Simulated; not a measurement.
# Pb3Lu, r2SCAN: a self-consistent calculation at fixed positions

Program: an electronic-structure code (development build), plane waves with its own PAW datasets. The cell is a known structure type with other elements put in, at an estimated volume. It was generated, and needn't be a real material.

## Input

Lengths are in Å, energies in eV and positions fractional. Keys for the starting density, mixing and convergence are left out.

```yaml
crystal:
  lattice:
    - [4.873666, 0.0, 0.0]
    - [0.0, 4.873666, 0.0]
    - [0.0, 0.0, 4.873666]
  atoms:
    - { symbol: Pb, position: [0.0, 0.5, 0.5] }
    - { symbol: Pb, position: [0.5, 0.0, 0.5] }
    - { symbol: Pb, position: [0.5, 0.5, 0.0] }
    - { symbol: Lu, position: [0.0, 0.0, 0.0] }
kpoints:
  mp_grid: { grid: [4, 4, 4], shift: [0.5, 0.5, 0.5] }
magnetization:
  spin_polarized: false
scf:
  occupations: { method: cold, width: 0.1978 }
  lower_state_search: "off"
hamiltonian:
  pseudopotentials: { kind: paw }
  xc: r2scan
basis:
  ecutwfc: 500
```

## Result

- Free energy: -50507.1728 eV per cell, -12626.7932 eV per atom (its zero depends on the PAW datasets)
- Energy extrapolated to zero smearing: -50507.1723 eV per cell
- Valence electrons: 67
- k-points at the start of the run: 4
- Spin: not polarised

Electrons near each atom are the smooth valence density's integral over a sphere (radii in Å: Pb 1.40, Lu 1.40). The spheres may overlap, only waves up to 11 Å⁻¹ are summed, and the values aren't ionic charges.

| Atom | Electrons |
|---|---|
| Pb 1 | 12.05 |
| Pb 2 | 12.05 |
| Pb 3 | 12.05 |
| Lu 4 | 22.68 |

Long-wave Fourier components of the smooth valence density, as its integral over the cell times exp(-iG·r), in electrons:

| h k l | d, Å | Re | Im |
|---|---|---|---|
| 0 0 1 | 4.874 | 10.3 | 0.00 |
| 0 1 0 | 4.874 | 10.3 | 0.00 |
| 1 0 0 | 4.874 | 10.3 | 0.00 |
| 0 1 1 | 3.446 | 9.77 | 0.00 |
| 0 1 -1 | 3.446 | 9.77 | 0.00 |
| 1 0 1 | 3.446 | 9.77 | 0.00 |
| 1 0 -1 | 3.446 | 9.77 | 0.00 |
| 1 1 0 | 3.446 | 9.77 | 0.00 |
| 1 -1 0 | 3.446 | 9.77 | 0.00 |
| 1 1 1 | 2.814 | 37.4 | 0.00 |
| 1 1 -1 | 2.814 | 37.4 | 0.00 |
| 1 -1 1 | 2.814 | 37.4 | 0.00 |
| 1 -1 -1 | 2.814 | 37.4 | 0.00 |
| 0 0 2 | 2.437 | 32.3 | 0.00 |

This state isn't known to be the ground state.
